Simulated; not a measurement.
# Au4Eu2Si4, PBE +U: a self-consistent calculation at fixed positions

Program: an electronic-structure code (development build), plane waves with its own PAW datasets. The cell is a known structure type with other elements put in, at an estimated volume. It was generated, and needn't be a real material.

## Input

Lengths are in Å, energies in eV and positions fractional. Keys for the starting density, mixing and convergence are left out.

```yaml
crystal:
  lattice:
    - [4.451555, 4.451555, 0.0]
    - [-4.451555, 4.451555, 0.0]
    - [2.225777, 2.225777, -5.217882]
  symmetry: { detect: false, time_reversal: true }
  atoms:
    - { symbol: Au, position: [0.0, 0.75, 0.5] }
    - { symbol: Au, position: [0.5, 0.25, 0.5] }
    - { symbol: Au, position: [0.0, 0.25, 0.5] }
    - { symbol: Au, position: [0.5, 0.75, 0.5] }
    - { symbol: Eu, position: [0.0, 0.0, 0.0], spin: 7.0 }
    - { symbol: Eu, position: [0.5, 0.5, 0.0], spin: 7.0 }
    - { symbol: Si, position: [0.375, 0.0, 0.25] }
    - { symbol: Si, position: [0.875, 0.5, 0.25] }
    - { symbol: Si, position: [0.125, 0.5, 0.75] }
    - { symbol: Si, position: [0.625, 0.0, 0.75] }
kpoints:
  mp_grid: { grid: [4, 3, 4], shift: [0.0, 0.0, 0.5] }
magnetization:
  spin_polarized: true
  magnetic_field: -5.37
scf:
  occupations: { method: fermi_dirac }
  lower_state_search: standard
hamiltonian:
  pseudopotentials: { kind: paw }
  xc: pbe
  hubbard:
    projectors: all-electron-ortho-atomic
    sites: [{ species: Eu, l: f, u_eff: 2.71 }]
basis:
  ecutwfc: 420
```

## Result

- Free energy: -72678.3233 eV per cell, -7267.8323 eV per atom (its zero depends on the PAW datasets)
- Energy extrapolated to zero smearing: -72678.2641 eV per cell
- Valence electrons: 126
- k-points at the start of the run: 24
- Spin: collinear
- Total spin moment of the cell: about 0.0 μB

Electrons near each atom are the smooth valence density's integral over a sphere (radii in Å: Au 1.40, Eu 1.40, Si 1.40). The spheres may overlap, only waves up to 11 Å⁻¹ are summed, and the values aren't ionic charges. The spin moments are the program's own, from other spheres that don't overlap.

| Atom | Electrons | Spin moment, μB |
|---|---|---|
| Au 1 | 17.96 | 0.00 |
| Au 2 | 17.96 | 0.00 |
| Au 3 | 17.96 | 0.00 |
| Au 4 | 17.96 | 0.00 |
| Eu 5 | 14.79 | -6.86 |
| Eu 6 | 14.79 | 6.86 |
| Si 7 | 3.34 | -0.01 |
| Si 8 | 3.34 | 0.01 |
| Si 9 | 3.34 | 0.01 |
| Si 10 | 3.34 | -0.01 |

Long-wave Fourier components of the smooth valence density, as its integral over the cell times exp(-iG·r), in electrons:

| h k l | d, Å | Re | Im |
|---|---|---|---|
| 0 0 1 | 5.218 | -36.7 | 0.00 |
| 1 1 0 | 4.095 | 18.6 | 0.00 |
| 1 -1 0 | 4.095 | 18.6 | 0.00 |
| 1 1 1 | 4.095 | 18.6 | 0.00 |
| 1 -1 1 | 4.095 | 18.6 | 0.00 |
| 0 2 0 | 3.148 | -23.8 | 0.00 |
| 2 0 1 | 3.148 | -23.8 | 0.00 |
| 1 1 -1 | 2.741 | 20.0 | 0.00 |
| 1 -1 -1 | 2.741 | 20.0 | 0.00 |
| 1 1 2 | 2.741 | 20.0 | 0.00 |
| 1 -1 2 | 2.741 | 20.0 | 0.00 |
| 2 0 0 | 2.695 | 59.7 | 0.00 |
| 0 2 1 | 2.695 | 59.8 | 0.00 |
| 0 2 -1 | 2.695 | 59.8 | 0.00 |

This state isn't known to be the ground state.
